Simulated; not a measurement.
# O3SrHf, r2SCAN: a self-consistent calculation at fixed positions

Program: an electronic-structure code (development build), plane waves with its own PAW datasets. The cell is strained, with displaced atoms. It was generated, and needn't be a real material.

## Input

Lengths are in Å, energies in eV and positions fractional. Keys for the starting density, mixing and convergence are left out.

```yaml
crystal:
  lattice:
    - [4.049197, 0.046001, 0.026592]
    - [0.046001, 4.141011, -0.036081]
    - [0.026592, -0.036081, 4.062731]
  atoms:
    - { symbol: O, position: [0.537359, 0.996682, 0.005176] }
    - { symbol: O, position: [0.970459, 0.490515, 0.989263] }
    - { symbol: O, position: [0.985517, 0.981591, 0.51729] }
    - { symbol: Sr, position: [0.498041, 0.457765, 0.50666] }
    - { symbol: Hf, position: [0.005042, 0.998397, 0.998818] }
kpoints:
  mp_grid: { grid: [5, 4, 5], shift: [0.5, 0.5, 0.0] }
magnetization:
  spin_polarized: false
scf:
  occupations: { method: gaussian, width: 0.0285 }
  lower_state_search: "off"
hamiltonian:
  pseudopotentials: { kind: paw }
  xc: r2scan
basis:
  ecutwfc: 500
```

## Result

- Free energy: -21003.6610 eV per cell, -4200.7322 eV per atom (its zero depends on the PAW datasets)
- Energy extrapolated to zero smearing: -21003.6610 eV per cell
- Valence electrons: 54
- k-points at the start of the run: 50
- Spin: not polarised

Electrons near each atom are the smooth valence density's integral over a sphere (radii in Å: O 0.95, Sr 1.40, Hf 1.40). The spheres may overlap, only waves up to 11 Å⁻¹ are summed, and the values aren't ionic charges.

| Atom | Electrons |
|---|---|
| O 1 | 5.85 |
| O 2 | 5.79 |
| O 3 | 5.83 |
| Sr 4 | 7.99 |
| Hf 5 | 24.79 |

Long-wave Fourier components of the smooth valence density, as the integral over the cell of the density times exp(-iG·r), in electrons:

| h k l | d, Å | Re | Im |
|---|---|---|---|
| 0 1 0 | 4.140 | 19.7 | -1.05 |
| 0 0 1 | 4.062 | 19.4 | 1.18 |
| 1 0 0 | 4.048 | 19.4 | 1.99 |
| 1 1 0 | 2.928 | 17.0 | 1.65 |
| 0 1 -1 | 2.925 | 17.0 | 0.67 |
| 1 0 1 | 2.887 | 16.9 | 1.85 |
| 0 1 1 | 2.874 | 16.7 | 0.61 |
| 1 -1 0 | 2.862 | 16.8 | -1.35 |
| 1 0 -1 | 2.848 | 16.8 | 0.11 |
| 1 1 -1 | 2.378 | 0.36 | -2.64 |
| 1 1 1 | 2.372 | 0.31 | -1.59 |
| 1 -1 1 | 2.364 | 0.31 | 1.31 |
| 1 -1 -1 | 2.316 | 0.20 | 0.25 |
| 0 2 0 | 2.070 | 24.5 | 2.78 |

This state isn't known to be the ground state.
